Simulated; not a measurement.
# FGeCu2, r2SCAN: a self-consistent calculation at fixed positions

Program: an electronic-structure code (development build), plane waves with its own PAW datasets. The cell is a known structure type with other elements put in, then strained and with its atoms displaced. It was generated, and needn't be a real material.

## Input

Lengths are in Å, energies in eV and positions fractional. Keys for the starting density, mixing and convergence are left out.

```yaml
crystal:
  lattice:
    - [-0.076526, 2.961215, 2.879975]
    - [2.921087, -0.035539, 2.838988]
    - [2.874982, 2.874123, 0.010566]
  atoms:
    - { symbol: F, position: [0.504379, 0.563657, 0.433548] }
    - { symbol: Ge, position: [0.010104, 0.995848, 0.043934] }
    - { symbol: Cu, position: [0.260404, 0.276471, 0.171162] }
    - { symbol: Cu, position: [0.74246, 0.76998, 0.695077] }
kpoints:
  mp_grid: { grid: [5, 5, 5], shift: [0.0, 0.5, 0.0] }
magnetization:
  spin_polarized: false
scf:
  occupations: { method: fermi_dirac }
  lower_state_search: "off"
hamiltonian:
  pseudopotentials: { kind: paw }
  xc: r2scan
basis:
  ecutwfc: 500
```

## Result

- Free energy: -18372.2359 eV per cell, -4593.0590 eV per atom (its zero depends on the PAW datasets)
- Energy extrapolated to zero smearing: -18372.2078 eV per cell
- Valence electrons: 59
- k-points at the start of the run: 63
- Spin: not polarised

Electrons near each atom are the smooth valence density's integral over a sphere (radii in Å: F 0.96, Ge 1.40, Cu 1.40). The spheres may overlap, only waves up to 11 Å⁻¹ are summed, and the values aren't ionic charges.

| Atom | Electrons |
|---|---|
| F 1 | 6.70 |
| Ge 2 | 13.31 |
| Cu 3 | 18.54 |
| Cu 4 | 18.58 |

Long-wave Fourier components of the smooth valence density, as its integral over the cell times exp(-iG·r), in electrons:

| h k l | d, Å | Re | Im |
|---|---|---|---|
| 1 0 0 | 3.435 | 2.84 | -0.49 |
| 0 1 0 | 3.371 | 4.34 | 2.59 |
| 1 1 1 | 3.319 | 3.98 | -3.09 |
| 0 0 1 | 3.303 | 6.58 | -4.16 |
| 0 1 1 | 2.934 | -13.0 | -10.1 |
| 1 0 1 | 2.933 | -12.4 | -12.7 |
| 1 1 0 | 2.854 | -13.8 | 1.85 |
| 1 -1 0 | 2.119 | 35.2 | 4.13 |
| 2 1 1 | 2.063 | 33.7 | 3.03 |
| 1 0 -1 | 2.056 | 32.0 | -9.85 |
| 1 2 1 | 2.036 | 33.8 | -0.96 |
| 1 1 2 | 2.033 | 27.7 | 12.1 |
| 0 1 -1 | 2.028 | 29.2 | -13.1 |
| 2 0 1 | 1.795 | 3.51 | -3.64 |

This state isn't known to be the ground state.
